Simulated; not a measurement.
# As3FSe6, r2SCAN: a self-consistent calculation at fixed positions

Program: an electronic-structure code (development build), plane waves with its own PAW datasets. The cell is a crystal's, with a point defect. It was generated, and needn't be a real material.

## Input

Lengths are in Å, energies in eV and positions fractional. Keys for the starting density, mixing and convergence are left out.

```yaml
crystal:
  lattice:
    - [0.020383, 3.761964, 0.048771]
    - [6.56756, -1.84445, -0.135326]
    - [0.952317, -0.116835, -9.065282]
  atoms:
    - { symbol: As, position: [0.130446, 0.412421, 0.833994] }
    - { symbol: As, position: [0.704966, 0.552813, 0.127427] }
    - { symbol: As, position: [0.655114, 0.254164, 0.548815] }
    - { symbol: F, position: [0.42233, 0.753865, 0.463139] }
    - { symbol: Se, position: [0.063004, 0.009644, 0.707168] }
    - { symbol: Se, position: [0.978816, 0.925897, 0.280282] }
    - { symbol: Se, position: [0.81683, 0.589873, 0.67885] }
    - { symbol: Se, position: [0.200094, 0.414732, 0.354489] }
    - { symbol: Se, position: [0.321026, 0.739526, 0.983289] }
    - { symbol: Se, position: [0.606505, 0.294684, 0.040181] }
kpoints:
  mp_grid: { grid: [5, 3, 2], shift: [0.0, 0.0, 0.0] }
magnetization:
  spin_polarized: false
scf:
  occupations: { method: fermi_dirac }
  lower_state_search: "off"
hamiltonian:
  pseudopotentials: { kind: paw }
  xc: r2scan
basis:
  ecutwfc: 500
```

## Result

- Free energy: -48266.0348 eV per cell, -4826.6035 eV per atom (its zero depends on the PAW datasets)
- Energy extrapolated to zero smearing: -48265.9170 eV per cell
- Valence electrons: 148
- k-points at the start of the run: 16
- Spin: not polarised

Electrons near each atom are the smooth valence density's integral over a sphere (radii in Å: As 1.40, F 0.96, Se 1.40). The spheres may overlap, only waves up to 11 Å⁻¹ are summed, and the values aren't ionic charges.

| Atom | Electrons |
|---|---|
| As 1 | 14.01 |
| As 2 | 14.59 |
| As 3 | 13.71 |
| F 4 | 6.58 |
| Se 5 | 14.79 |
| Se 6 | 14.49 |
| Se 7 | 15.01 |
| Se 8 | 14.80 |
| Se 9 | 14.98 |
| Se 10 | 15.52 |

Long-wave Fourier components of the smooth valence density, as its integral over the cell times exp(-iG·r), in electrons:

| h k l | d, Å | Re | Im |
|---|---|---|---|
| 0 0 1 | 9.046 | 3.85 | 3.93 |
| 0 1 0 | 6.530 | -26.5 | -2.86 |
| 0 1 1 | 5.629 | -8.25 | 6.55 |
| 0 1 -1 | 5.013 | -15.9 | 6.09 |
| 0 0 2 | 4.523 | -1.45 | -8.81 |
| 0 1 2 | 3.949 | -10.4 | -6.81 |
| 1 0 0 | 3.627 | 9.96 | 2.00 |
| 1 -1 0 | 3.601 | 4.32 | -12.7 |
| 0 1 -2 | 3.523 | -10.1 | -5.65 |
| 1 -1 -1 | 3.415 | -11.1 | 4.09 |
| 1 0 1 | 3.376 | -9.47 | 7.13 |
| 1 0 -1 | 3.357 | -12.1 | -12.9 |
| 1 -1 1 | 3.280 | -3.55 | -13.4 |
| 0 2 0 | 3.265 | 4.42 | 15.7 |

This state isn't known to be the ground state.
